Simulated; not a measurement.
# Cu3VSe4, PBE: a self-consistent calculation at fixed positions

Program: an electronic-structure code (development build), plane waves with its own PAW datasets. The cell matches entry 8101225 of the Crystallography Open Database, at 1.012 times its volume per atom.

## Input

Lengths are in Å, energies in eV and positions fractional. Keys for the starting density, mixing and convergence are left out.

```yaml
crystal:
  lattice:
    - [5.585983, 0.0, 0.0]
    - [0.0, 5.585983, 0.0]
    - [0.0, 0.0, 5.585983]
  atoms:
    - { symbol: Cu, position: [0.0, 0.5, 0.5] }
    - { symbol: Cu, position: [0.5, 0.0, 0.5] }
    - { symbol: Cu, position: [0.5, 0.5, 0.0] }
    - { symbol: V, position: [0.5, 0.5, 0.5] }
    - { symbol: Se, position: [0.2554, 0.2554, 0.2554] }
    - { symbol: Se, position: [0.2554, 0.7446, 0.7446] }
    - { symbol: Se, position: [0.7446, 0.7446, 0.2554] }
    - { symbol: Se, position: [0.7446, 0.2554, 0.7446] }
kpoints:
  mp_grid: { grid: [3, 3, 3], shift: [0.0, 0.0, 0.0] }
magnetization:
  spin_polarized: false
scf:
  occupations: { method: fermi_dirac }
  lower_state_search: "off"
hamiltonian:
  pseudopotentials: { kind: paw }
  xc: pbe
basis:
  ecutwfc: 420
```

## Result

- Free energy: -44668.1714 eV per cell, -5583.5214 eV per atom (its zero depends on the PAW datasets)
- Energy extrapolated to zero smearing: -44668.1695 eV per cell
- Valence electrons: 134
- k-points at the start of the run: 4
- Spin: not polarised

Electrons near each atom are the smooth valence density's integral over a sphere (radii in Å: Cu 1.40, V 1.40, Se 1.40). The spheres may overlap, only waves up to 11 Å⁻¹ are summed, and the values aren't ionic charges.

| Atom | Electrons |
|---|---|
| Cu 1 | 18.67 |
| Cu 2 | 18.67 |
| Cu 3 | 18.67 |
| V 4 | 12.43 |
| Se 5 | 15.11 |
| Se 6 | 15.11 |
| Se 7 | 15.11 |
| Se 8 | 15.11 |

Long-wave Fourier components of the smooth valence density, as its integral over the cell times exp(-iG·r), in electrons:

| h k l | d, Å | Re | Im |
|---|---|---|---|
| 0 0 1 | 5.586 | -30.5 | 0.00 |
| 0 1 0 | 5.586 | -30.5 | 0.00 |
| 1 0 0 | 5.586 | -30.5 | 0.00 |
| 0 1 1 | 3.950 | -6.24 | 0.00 |
| 0 1 -1 | 3.950 | -6.24 | 0.00 |
| 1 0 1 | 3.950 | -6.24 | 0.00 |
| 1 0 -1 | 3.950 | -6.24 | 0.00 |
| 1 1 0 | 3.950 | -6.24 | 0.00 |
| 1 -1 0 | 3.950 | -6.24 | 0.00 |
| 1 1 1 | 3.225 | 36.3 | 45.3 |
| 1 1 -1 | 3.225 | 36.3 | -45.3 |
| 1 -1 1 | 3.225 | 36.3 | -45.3 |
| 1 -1 -1 | 3.225 | 36.3 | 45.3 |
| 0 0 2 | 2.793 | 8.70 | 0.00 |

This state isn't known to be the ground state.
